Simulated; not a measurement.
# LaSi2Ru2, PBE: a self-consistent calculation at fixed positions

Program: an electronic-structure code (development build), plane waves with its own PAW datasets. The cell is a known structure type with other elements put in, at an estimated volume. It was generated, and needn't be a real material.

## Input

Lengths are in Å, energies in eV and positions fractional. Keys for the starting density, mixing and convergence are left out.

```yaml
crystal:
  lattice:
    - [0.0, 4.301977, 0.0]
    - [4.301977, 0.0, 0.0]
    - [2.150988, 2.150988, -5.018156]
  atoms:
    - { symbol: La, position: [0.0, 0.0, 0.0] }
    - { symbol: Si, position: [0.375, 0.375, 0.25] }
    - { symbol: Si, position: [0.625, 0.625, 0.75] }
    - { symbol: Ru, position: [0.75, 0.25, 0.5] }
    - { symbol: Ru, position: [0.25, 0.75, 0.5] }
kpoints:
  mp_grid: { grid: [5, 5, 4], shift: [0.0, 0.0, 0.0] }
magnetization:
  spin_polarized: false
scf:
  occupations: { method: methfessel_paxton, width: 0.1354 }
  lower_state_search: "off"
hamiltonian:
  pseudopotentials: { kind: paw }
  xc: pbe
basis:
  ecutwfc: 420
```

## Result

- Free energy: -19283.1135 eV per cell, -3856.6227 eV per atom (its zero depends on the PAW datasets)
- Energy extrapolated to zero smearing: -19283.1124 eV per cell
- Valence electrons: 51
- k-points at the start of the run: 33
- Spin: not polarised

Electrons near each atom are the smooth valence density's integral over a sphere (radii in Å: La 1.40, Si 1.40, Ru 1.40). The spheres may overlap, only waves up to 11 Å⁻¹ are summed, and the values aren't ionic charges.

| Atom | Electrons |
|---|---|
| La 1 | 8.20 |
| Si 2 | 3.66 |
| Si 3 | 3.66 |
| Ru 4 | 15.21 |
| Ru 5 | 15.21 |

Long-wave Fourier components of the smooth valence density, as its integral over the cell times exp(-iG·r), in electrons:

| h k l | d, Å | Re | Im |
|---|---|---|---|
| 0 0 1 | 5.018 | -19.2 | 0.00 |
| 0 1 0 | 3.954 | 3.16 | 0.00 |
| 0 1 1 | 3.954 | 3.16 | 0.00 |
| 1 0 0 | 3.954 | 3.16 | 0.00 |
| 1 0 1 | 3.954 | 3.16 | 0.00 |
| 1 1 1 | 3.042 | -13.3 | 0.00 |
| 1 -1 0 | 3.042 | -13.3 | 0.00 |
| 0 1 2 | 2.641 | 4.10 | 0.00 |
| 0 1 -1 | 2.641 | 4.11 | 0.00 |
| 1 0 2 | 2.641 | 4.10 | 0.00 |
| 1 0 -1 | 2.641 | 4.11 | 0.00 |
| 1 1 0 | 2.601 | 19.6 | 0.00 |
| 1 -1 1 | 2.601 | 19.6 | 0.00 |
| 1 -1 -1 | 2.601 | 19.6 | 0.00 |

This state isn't known to be the ground state.
